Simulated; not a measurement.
# B2Ru3Er, PBE: a self-consistent calculation at fixed positions

Program: an electronic-structure code (development build), plane waves with its own PAW datasets. The cell is strained, with displaced atoms. It was generated, and needn't be a real material.

## Input

Lengths are in Å, energies in eV and positions fractional. Keys for the starting density, mixing and convergence are left out.

```yaml
crystal:
  lattice:
    - [2.777129, 4.720076, 0.02416]
    - [-2.743131, 4.700447, 0.039554]
    - [-0.008495, 0.0203, 3.01619]
  atoms:
    - { symbol: B, position: [0.335083, 0.341144, 0.977053] }
    - { symbol: B, position: [0.687597, 0.652721, 0.987696] }
    - { symbol: Ru, position: [0.502148, 0.49677, 0.510153] }
    - { symbol: Ru, position: [0.518089, 0.994327, 0.495758] }
    - { symbol: Ru, position: [0.987718, 0.506707, 0.501581] }
    - { symbol: Er, position: [0.999609, 0.993587, 0.001562] }
kpoints:
  mp_grid: { grid: [4, 4, 6], shift: [0.0, 0.5, 0.0] }
magnetization:
  spin_polarized: true
scf:
  occupations: { method: cold, width: 0.0595 }
hamiltonian:
  pseudopotentials: { kind: paw }
  xc: pbe
basis:
  ecutwfc: 420
```

## Result

- Free energy: -30037.3869 eV per cell, -5006.2312 eV per atom (its zero depends on the PAW datasets)
- Energy extrapolated to zero smearing: -30037.3868 eV per cell
- Valence electrons: 76
- k-points at the start of the run: 48
- Spin: collinear
- Total spin moment of the cell: about 2.8 μB

Electrons near each atom are the smooth valence density's integral over a sphere (radii in Å: B 1.15, Ru 1.40, Er 1.40). The spheres may overlap, only waves up to 11 Å⁻¹ are summed, and the values aren't ionic charges. The spin moments are the program's own, from other spheres that don't overlap.

| Atom | Electrons | Spin moment, μB |
|---|---|---|
| B 1 | 3.14 | 0.00 |
| B 2 | 3.28 | 0.00 |
| Ru 3 | 15.57 | 0.02 |
| Ru 4 | 15.47 | 0.04 |
| Ru 5 | 15.61 | 0.03 |
| Er 6 | 20.01 | 2.70 |

Long-wave Fourier components of the smooth valence density, as its integral over the cell times exp(-iG·r), in electrons:

| h k l | d, Å | Re | Im |
|---|---|---|---|
| 1 0 0 | 4.778 | 3.27 | 2.85 |
| 0 1 0 | 4.748 | 2.74 | 1.44 |
| 1 1 0 | 4.710 | 3.07 | 1.53 |
| 0 0 1 | 3.016 | -11.8 | 0.66 |
| 1 -1 0 | 2.760 | 7.08 | -0.79 |
| 2 1 0 | 2.738 | 6.77 | -2.33 |
| 1 2 0 | 2.721 | 6.85 | 1.10 |
| 0 1 1 | 2.559 | 19.9 | -1.07 |
| 1 1 1 | 2.556 | 19.9 | 0.59 |
| 1 0 1 | 2.553 | 20.1 | -2.04 |
| 1 0 -1 | 2.548 | 19.9 | -1.09 |
| 0 1 -1 | 2.532 | 19.6 | 1.12 |
| 1 1 -1 | 2.524 | 19.8 | -0.23 |
| 2 0 0 | 2.389 | 33.2 | -0.47 |

This state isn't known to be the ground state. An open f shell has many self-consistent states, and a run often ends in a higher one.
